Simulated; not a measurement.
# Pd4Ga4, PBE: a self-consistent calculation at fixed positions

Program: an electronic-structure code (development build), plane waves with its own PAW datasets. The cell is strained, with displaced atoms. It was generated, and needn't be a real material.

## Input

Lengths are in Å, energies in eV and positions fractional. Keys for the starting density, mixing and convergence are left out.

```yaml
crystal:
  lattice:
    - [4.898944, 0.061536, -0.011808]
    - [0.061536, 4.905706, 0.046458]
    - [-0.011808, 0.046458, 4.804829]
  atoms:
    - { symbol: Pd, position: [0.380929, 0.382396, 0.397428] }
    - { symbol: Pd, position: [0.108626, 0.617919, 0.888554] }
    - { symbol: Pd, position: [0.882051, 0.113838, 0.597217] }
    - { symbol: Pd, position: [0.616441, 0.902183, 0.104509] }
    - { symbol: Ga, position: [0.085901, 0.091225, 0.0918] }
    - { symbol: Ga, position: [0.408893, 0.903324, 0.601309] }
    - { symbol: Ga, position: [0.612615, 0.406299, 0.909678] }
    - { symbol: Ga, position: [0.91976, 0.591967, 0.403011] }
kpoints:
  mp_grid: { grid: [4, 4, 4], shift: [0.0, 0.5, 0.0] }
magnetization:
  spin_polarized: false
scf:
  occupations: { method: fermi_dirac, width: 0.0573 }
  lower_state_search: "off"
hamiltonian:
  pseudopotentials: { kind: paw }
  xc: pbe
basis:
  ecutwfc: 420
```

## Result

- Free energy: -43028.3197 eV per cell, -5378.5400 eV per atom (its zero depends on the PAW datasets)
- Energy extrapolated to zero smearing: -43028.3080 eV per cell
- Valence electrons: 124
- k-points at the start of the run: 32
- Spin: not polarised

Electrons near each atom are the smooth valence density's integral over a sphere (radii in Å: Pd 1.40, Ga 1.40). The spheres may overlap, only waves up to 11 Å⁻¹ are summed, and the values aren't ionic charges.

| Atom | Electrons |
|---|---|
| Pd 1 | 17.50 |
| Pd 2 | 17.53 |
| Pd 3 | 17.56 |
| Pd 4 | 17.54 |
| Ga 5 | 12.31 |
| Ga 6 | 12.31 |
| Ga 7 | 12.27 |
| Ga 8 | 12.35 |

Long-wave Fourier components of the smooth valence density, as the integral over the cell of the density times exp(-iG·r), in electrons:

| h k l | d, Å | Re | Im |
|---|---|---|---|
| 0 1 0 | 4.904 | 1.35 | -0.97 |
| 1 0 0 | 4.898 | 2.03 | 1.34 |
| 0 0 1 | 4.804 | -0.31 | 0.26 |
| 1 1 0 | 3.510 | -0.19 | 9.39 |
| 0 1 1 | 3.465 | -0.66 | 7.97 |
| 1 0 -1 | 3.439 | 0.24 | -3.10 |
| 1 -1 0 | 3.423 | -3.30 | 7.36 |
| 1 0 1 | 3.421 | 0.09 | 7.09 |
| 0 1 -1 | 3.399 | 2.65 | 9.09 |
| 1 1 1 | 2.848 | 2.34 | 16.0 |
| 1 1 -1 | 2.821 | -0.93 | -18.1 |
| 1 -1 -1 | 2.810 | -1.32 | 16.0 |
| 1 -1 1 | 2.765 | 0.48 | -19.4 |
| 0 2 0 | 2.452 | 18.7 | -0.19 |

This state isn't known to be the ground state.
